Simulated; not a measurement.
# Si2TbPd2, r2SCAN: a self-consistent calculation at fixed positions

Program: an electronic-structure code (development build), plane waves with its own PAW datasets. The cell is a known structure type with other elements put in, then strained and with its atoms displaced. It was generated, and needn't be a real material.

## Input

Lengths are in Å, energies in eV and positions fractional. Keys for the starting density, mixing and convergence are left out.

```yaml
crystal:
  lattice:
    - [0.069345, 4.262874, 0.098508]
    - [3.937599, 0.069345, -0.004326]
    - [2.008707, 2.046906, -4.729625]
  atoms:
    - { symbol: Si, position: [0.371781, 0.37071, 0.240494] }
    - { symbol: Si, position: [0.596343, 0.619333, 0.791017] }
    - { symbol: Tb, position: [0.985684, 0.950848, 0.009497] }
    - { symbol: Pd, position: [0.746863, 0.248566, 0.509362] }
    - { symbol: Pd, position: [0.247312, 0.73497, 0.502402] }
kpoints:
  mp_grid: { grid: [5, 5, 4], shift: [0.0, 0.5, 0.0] }
magnetization:
  spin_polarized: false
scf:
  occupations: { method: fermi_dirac, width: 0.0525 }
  lower_state_search: standard
hamiltonian:
  pseudopotentials: { kind: paw }
  xc: r2scan
basis:
  ecutwfc: 500
```

## Result

- Free energy: -25205.0043 eV per cell, -5041.0009 eV per atom (its zero depends on the PAW datasets)
- Energy extrapolated to zero smearing: -25204.9849 eV per cell
- Valence electrons: 63
- k-points at the start of the run: 51
- Spin: not polarised

Electrons near each atom are the smooth valence density's integral over a sphere (radii in Å: Si 1.40, Tb 1.40, Pd 1.40). The spheres may overlap, only waves up to 11 Å⁻¹ are summed, and the values aren't ionic charges.

| Atom | Electrons |
|---|---|
| Si 1 | 4.05 |
| Si 2 | 3.94 |
| Tb 3 | 16.85 |
| Pd 4 | 17.68 |
| Pd 5 | 17.70 |

Long-wave Fourier components of the smooth valence density, as the integral over the cell of the density times exp(-iG·r), in electrons:

| h k l | d, Å | Re | Im |
|---|---|---|---|
| 0 0 1 | 4.773 | -14.0 | 0.12 |
| 1 0 0 | 3.959 | 10.7 | 0.94 |
| 1 0 1 | 3.820 | 10.2 | 0.42 |
| 0 1 1 | 3.643 | 11.8 | 3.50 |
| 0 1 0 | 3.634 | 9.00 | 3.91 |
| 1 1 1 | 2.940 | -10.1 | 3.10 |
| 1 -1 0 | 2.842 | -9.68 | -1.51 |
| 1 0 -1 | 2.610 | 11.3 | 1.68 |
| 1 1 0 | 2.538 | 29.3 | 5.30 |
| 1 0 2 | 2.492 | 11.1 | -0.38 |
| 1 -1 -1 | 2.480 | 29.4 | -1.44 |
| 0 1 2 | 2.478 | 8.29 | 1.81 |
| 0 1 -1 | 2.470 | 9.98 | 3.61 |
| 1 1 2 | 2.470 | 29.0 | 2.58 |

This state isn't known to be the ground state. Spin polarisation was switched off, and a magnetic state may lie much lower.
